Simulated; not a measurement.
# Ag4Mo2Se8Li2, a composed functional: a self-consistent calculation at fixed positions

Program: an electronic-structure code (development build), plane waves with its own PAW datasets. The cell is a known structure type with other elements put in, at an estimated volume. It was generated, and needn't be a real material.

## Input

Lengths are in Å, energies in eV and positions fractional. Keys for the starting density, mixing and convergence are left out.

```yaml
crystal:
  lattice:
    - [-7.342993, 0.0, 0.0]
    - [0.0, 0.0, 5.387444]
    - [0.0, 8.933475, 2.693722]
  atoms:
    - { symbol: Ag, position: [0.75, 0.80683, 0.21514] }
    - { symbol: Ag, position: [0.25, 0.02197, 0.78486] }
    - { symbol: Mo, position: [0.75, 0.29605, 0.22026] }
    - { symbol: Mo, position: [0.25, 0.51631, 0.77974] }
    - { symbol: Se, position: [0.75, 0.43802, 0.42476] }
    - { symbol: Se, position: [0.25, 0.86278, 0.57524] }
    - { symbol: Li, position: [0.75, 0.83527, 0.63326] }
    - { symbol: Li, position: [0.25, 0.46853, 0.36674] }
    - { symbol: Se, position: [0.75, 0.64392, 0.0073] }
    - { symbol: Se, position: [0.25, 0.65122, 0.9927] }
    - { symbol: Ag, position: [0.0, 0.3881, 0.0] }
    - { symbol: Ag, position: [0.5, 0.3881, 0.0] }
    - { symbol: Se, position: [0.00584, 0.04716, 0.21884] }
    - { symbol: Se, position: [0.99416, 0.266, 0.78116] }
    - { symbol: Se, position: [0.49416, 0.04716, 0.21884] }
    - { symbol: Se, position: [0.50584, 0.266, 0.78116] }
kpoints:
  mp_grid: { grid: [3, 4, 2], shift: [0.5, 0.0, 0.5] }
magnetization:
  spin_polarized: false
scf:
  occupations: { method: gaussian, width: 0.1507 }
  lower_state_search: "off"
hamiltonian:
  pseudopotentials: { kind: paw }
  xc: { exchange: { rpbe: 0.73, b88: 0.27 }, correlation: pbe }
basis:
  ecutwfc: 420
```

## Result

- Free energy: -84553.2067 eV per cell, -5284.5754 eV per atom (its zero depends on the PAW datasets)
- Energy extrapolated to zero smearing: -84553.1592 eV per cell
- Valence electrons: 238
- k-points at the start of the run: 8
- Spin: not polarised

Electrons near each atom are the smooth valence density's integral over a sphere (radii in Å: Ag 1.40, Mo 1.40, Se 1.40, Li 1.40). The spheres may overlap, only waves up to 11 Å⁻¹ are summed, and the values aren't ionic charges.

| Atom | Electrons |
|---|---|
| Ag 1 | 18.82 |
| Ag 2 | 18.82 |
| Mo 3 | 13.40 |
| Mo 4 | 13.40 |
| Se 5 | 15.35 |
| Se 6 | 15.35 |
| Li 7 | 2.14 |
| Li 8 | 2.14 |
| Se 9 | 15.74 |
| Se 10 | 15.74 |
| Ag 11 | 18.85 |
| Ag 12 | 18.85 |
| Se 13 | 15.54 |
| Se 14 | 15.54 |
| Se 15 | 15.54 |
| Se 16 | 15.54 |

Long-wave Fourier components of the smooth valence density, as its integral over the cell times exp(-iG·r), in electrons:

| h k l | d, Å | Re | Im |
|---|---|---|---|
| 0 0 1 | 8.934 | 60.2 | 0.00 |
| 1 0 1 | 5.673 | 64.2 | 0.00 |
| 1 0 -1 | 5.673 | -64.2 | 0.00 |
| 0 1 0 | 5.158 | -15.1 | -24.5 |
| 0 1 1 | 5.158 | -15.1 | -24.5 |
| 0 0 2 | 4.467 | -24.0 | 0.00 |
| 1 1 0 | 4.221 | 8.17 | -21.5 |
| 1 1 1 | 4.221 | -8.17 | 21.5 |
| 1 -1 0 | 4.221 | -8.17 | -21.5 |
| 1 -1 -1 | 4.221 | 8.17 | 21.5 |
| 0 1 2 | 3.995 | -42.5 | 3.19 |
| 0 1 -1 | 3.995 | -42.5 | 3.19 |
| 1 0 2 | 3.816 | 4.54 | 0.00 |
| 1 0 -2 | 3.816 | -4.54 | 0.00 |

This state isn't known to be the ground state.
